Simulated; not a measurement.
# Cl2Ba2H2, a composed functional: a self-consistent calculation at fixed positions

Program: an electronic-structure code (development build), plane waves with its own PAW datasets. The cell matches entry 1534955 of the Crystallography Open Database, at 1.015 times its volume per atom.

## Input

Lengths are in Å, energies in eV and positions fractional. Keys for the starting density, mixing and convergence are left out.

```yaml
crystal:
  lattice:
    - [4.4156229, 0.0, 0.0]
    - [0.0, 4.4156229, 0.0]
    - [0.0, 0.0, 7.27361824]
  atoms:
    - { symbol: Cl, position: [0.25, 0.25, 0.6526] }
    - { symbol: Cl, position: [0.75, 0.75, 0.3474] }
    - { symbol: Ba, position: [0.25, 0.25, 0.2091] }
    - { symbol: Ba, position: [0.75, 0.75, 0.7909] }
    - { symbol: H, position: [0.75, 0.25, 0.0] }
    - { symbol: H, position: [0.25, 0.75, 0.0] }
kpoints:
  mp_grid: { grid: [4, 4, 3], shift: [0.5, 0.5, 0.0] }
magnetization:
  spin_polarized: false
scf:
  occupations: { method: gaussian, width: 0.0186 }
  lower_state_search: "off"
hamiltonian:
  pseudopotentials: { kind: paw }
  xc:
    exchange: { pbe: { weight: 1.0, kappa: 0.767, mu: 0.1138 } }
    correlation: pbesol
basis:
  ecutwfc: 420
```

## Result

- Free energy: -13861.9361 eV per cell, -2310.3227 eV per atom (its zero depends on the PAW datasets)
- Energy extrapolated to zero smearing: -13861.9361 eV per cell
- Valence electrons: 36
- k-points at the start of the run: 6
- Spin: not polarised

Electrons near each atom are the smooth valence density's integral over a sphere (radii in Å: Cl 1.28, Ba 1.40, H 0.66). The spheres may overlap, only waves up to 11 Å⁻¹ are summed, and the values aren't ionic charges.

| Atom | Electrons |
|---|---|
| Cl 1 | 6.19 |
| Cl 2 | 6.19 |
| Ba 3 | 7.33 |
| Ba 4 | 7.33 |
| H 5 | 0.62 |
| H 6 | 0.62 |

Long-wave Fourier components of the smooth valence density, as its integral over the cell times exp(-iG·r), in electrons:

| h k l | d, Å | Re | Im |
|---|---|---|---|
| 0 0 1 | 7.274 | -1.07 | 0.00 |
| 0 1 1 | 3.775 | -1.85 | 0.00 |
| 0 1 -1 | 3.775 | 1.85 | 0.00 |
| 1 0 1 | 3.775 | -1.85 | 0.00 |
| 1 0 -1 | 3.775 | 1.85 | 0.00 |
| 0 0 2 | 3.637 | -9.20 | 0.00 |
| 1 1 0 | 3.122 | -13.2 | 0.00 |
| 1 -1 0 | 3.122 | 13.2 | 0.00 |
| 1 1 1 | 2.869 | 3.78 | 0.00 |
| 1 1 -1 | 2.869 | 3.78 | 0.00 |
| 1 -1 1 | 2.869 | -3.78 | 0.00 |
| 1 -1 -1 | 2.869 | -3.78 | 0.00 |
| 0 1 2 | 2.807 | -8.92 | 0.00 |
| 0 1 -2 | 2.807 | 8.92 | 0.00 |

This state isn't known to be the ground state.
